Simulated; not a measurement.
# Te6Sc2Sn2, HSE06: a self-consistent calculation at fixed positions

Program: an electronic-structure code (development build), plane waves with its own PAW datasets. The cell is a known structure type with other elements put in, at an estimated volume. It was generated, and needn't be a real material.

## Input

Lengths are in Å, energies in eV and positions fractional. Keys for the starting density, mixing and convergence are left out.

```yaml
crystal:
  lattice:
    - [7.144416, 0.0, 0.0]
    - [-3.572208, 6.187249, 0.0]
    - [-3.572208, 2.062416, 7.150323]
  atoms:
    - { symbol: Te, position: [0.9112, 0.7188, 0.7446] }
    - { symbol: Te, position: [0.2812, 0.4478, 0.7446] }
    - { symbol: Te, position: [0.5522, 0.0888, 0.7446] }
    - { symbol: Te, position: [0.0888, 0.2812, 0.2554] }
    - { symbol: Te, position: [0.7188, 0.5522, 0.2554] }
    - { symbol: Te, position: [0.4478, 0.9112, 0.2554] }
    - { symbol: Sc, position: [0.3302, 0.6698, 0.9906] }
    - { symbol: Sc, position: [0.6698, 0.3302, 0.0094] }
    - { symbol: Sn, position: [0.059, 0.941, 0.177] }
    - { symbol: Sn, position: [0.941, 0.059, 0.823] }
kpoints:
  mp_grid: { grid: [2, 2, 2], shift: [0, 0, 0] }
magnetization:
  spin_polarized: false
scf:
  occupations: { method: methfessel_paxton, width: 0.0487 }
hamiltonian:
  pseudopotentials: { kind: paw }
  xc: hse06
basis:
  ecutwfc: 420
```

## Result

The hybrid ran on the mesh above. Its free energy and density were then corrected to a 3×3×3 mesh, by adding the change that a PBE run showed between the two meshes.

- Free energy: -58241.9400 eV per cell, -5824.1940 eV per atom (its zero depends on the PAW datasets)
- Valence electrons: 146
- k-points at the start of the run: 4
- Spin: not polarised

Electrons near each atom are the smooth valence density's integral over a sphere (radii in Å: Te 1.40, Sc 1.40, Sn 1.40). The spheres may overlap, only waves up to 11 Å⁻¹ are summed, and the values aren't ionic charges.

| Atom | Electrons |
|---|---|
| Te 1 | 14.21 |
| Te 2 | 14.21 |
| Te 3 | 14.21 |
| Te 4 | 14.21 |
| Te 5 | 14.21 |
| Te 6 | 14.21 |
| Sc 7 | 9.39 |
| Sc 8 | 9.39 |
| Sn 9 | 12.48 |
| Sn 10 | 12.48 |

Long-wave Fourier components of the smooth valence density, as its integral over the cell times exp(-iG·r), in electrons:

| h k l | d, Å | Re | Im |
|---|---|---|---|
| 0 0 1 | 7.150 | 27.3 | 0.00 |
| 0 1 0 | 5.945 | 5.12 | 0.00 |
| 1 -1 -1 | 5.945 | 5.12 | 0.00 |
| 1 0 0 | 5.945 | 5.12 | 0.00 |
| 0 1 1 | 5.359 | 4.30 | 0.00 |
| 1 0 -1 | 5.359 | 4.30 | 0.00 |
| 1 -1 0 | 5.359 | 4.30 | 0.00 |
| 0 1 -1 | 4.052 | -1.42 | 0.00 |
| 1 0 1 | 4.052 | -1.42 | 0.00 |
| 1 -1 -2 | 4.052 | -1.42 | 0.00 |
| 0 0 2 | 3.575 | -61.4 | 0.00 |
| 1 -2 -1 | 3.572 | 1.49 | 0.00 |
| 1 1 0 | 3.572 | 1.49 | 0.00 |
| 2 -1 -1 | 3.572 | 1.49 | 0.00 |

This state isn't known to be the ground state.
